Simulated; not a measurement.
# Ba3Mg2Br2N5, BLYP: a self-consistent calculation at fixed positions

Program: an electronic-structure code (development build), plane waves with its own PAW datasets. The cell is a known structure type with other elements put in, at an estimated volume. It was generated, and needn't be a real material.

## Input

Lengths are in Å, energies in eV and positions fractional. Keys for the starting density, mixing and convergence are left out.

```yaml
crystal:
  lattice:
    - [0.0, 4.135927, 0.0]
    - [4.135927, 0.0, 0.0]
    - [2.067963, 2.067963, -12.567012]
  atoms:
    - { symbol: Ba, position: [0.5, 0.5, 0.0] }
    - { symbol: Ba, position: [0.3448, 0.3448, 0.3104] }
    - { symbol: Ba, position: [0.6552, 0.6552, 0.6896] }
    - { symbol: Mg, position: [0.0794, 0.0794, 0.8412] }
    - { symbol: Mg, position: [0.9206, 0.9206, 0.1588] }
    - { symbol: Br, position: [0.2048, 0.2048, 0.5904] }
    - { symbol: Br, position: [0.7952, 0.7952, 0.4096] }
    - { symbol: "N", position: [0.5896, 0.0896, 0.8208] }
    - { symbol: "N", position: [0.0896, 0.5896, 0.8208] }
    - { symbol: "N", position: [0.4104, 0.9104, 0.1792] }
    - { symbol: "N", position: [0.9104, 0.4104, 0.1792] }
    - { symbol: "N", position: [0.0, 0.0, 0.0] }
kpoints:
  mp_grid: { grid: [5, 5, 2], shift: [0.5, 0.5, 0.5] }
magnetization:
  spin_polarized: false
scf:
  occupations: { method: fermi_dirac }
  lower_state_search: "off"
hamiltonian:
  pseudopotentials: { kind: paw }
  xc: blyp
basis:
  ecutwfc: 420
```

## Result

- Free energy: -29277.9473 eV per cell, -2439.8289 eV per atom (its zero depends on the PAW datasets)
- Energy extrapolated to zero smearing: -29277.7640 eV per cell
- Valence electrons: 89
- k-points at the start of the run: 15
- Spin: not polarised

Electrons near each atom are the smooth valence density's integral over a sphere (radii in Å: Ba 1.40, Mg 1.40, Br 1.40, N 1.02). The spheres may overlap, only waves up to 11 Å⁻¹ are summed, and the values aren't ionic charges.

| Atom | Electrons |
|---|---|
| Ba 1 | 7.40 |
| Ba 2 | 7.50 |
| Ba 3 | 7.50 |
| Mg 4 | 9.86 |
| Mg 5 | 9.86 |
| Br 6 | 6.18 |
| Br 7 | 6.18 |
| N 8 | 4.61 |
| N 9 | 4.61 |
| N 10 | 4.61 |
| N 11 | 4.61 |
| N 12 | 4.60 |

Long-wave Fourier components of the smooth valence density, as its integral over the cell times exp(-iG·r), in electrons:

| h k l | d, Å | Re | Im |
|---|---|---|---|
| 0 0 1 | 12.567 | 15.1 | 0.00 |
| 0 0 2 | 6.284 | -13.0 | 0.00 |
| 0 0 3 | 4.189 | -11.4 | 0.00 |
| 0 1 0 | 4.081 | 9.33 | 0.00 |
| 1 0 0 | 4.081 | 9.33 | 0.00 |
| 0 1 1 | 4.081 | 9.33 | 0.00 |
| 1 0 1 | 4.081 | 9.33 | 0.00 |
| 0 1 -1 | 3.709 | 3.75 | 0.00 |
| 1 0 -1 | 3.709 | 3.75 | 0.00 |
| 0 1 2 | 3.709 | 3.75 | 0.00 |
| 1 0 2 | 3.709 | 3.75 | 0.00 |
| 0 1 3 | 3.194 | -6.79 | 0.00 |
| 0 1 -2 | 3.194 | -6.79 | 0.00 |
| 1 0 3 | 3.194 | -6.79 | 0.00 |

This state isn't known to be the ground state.
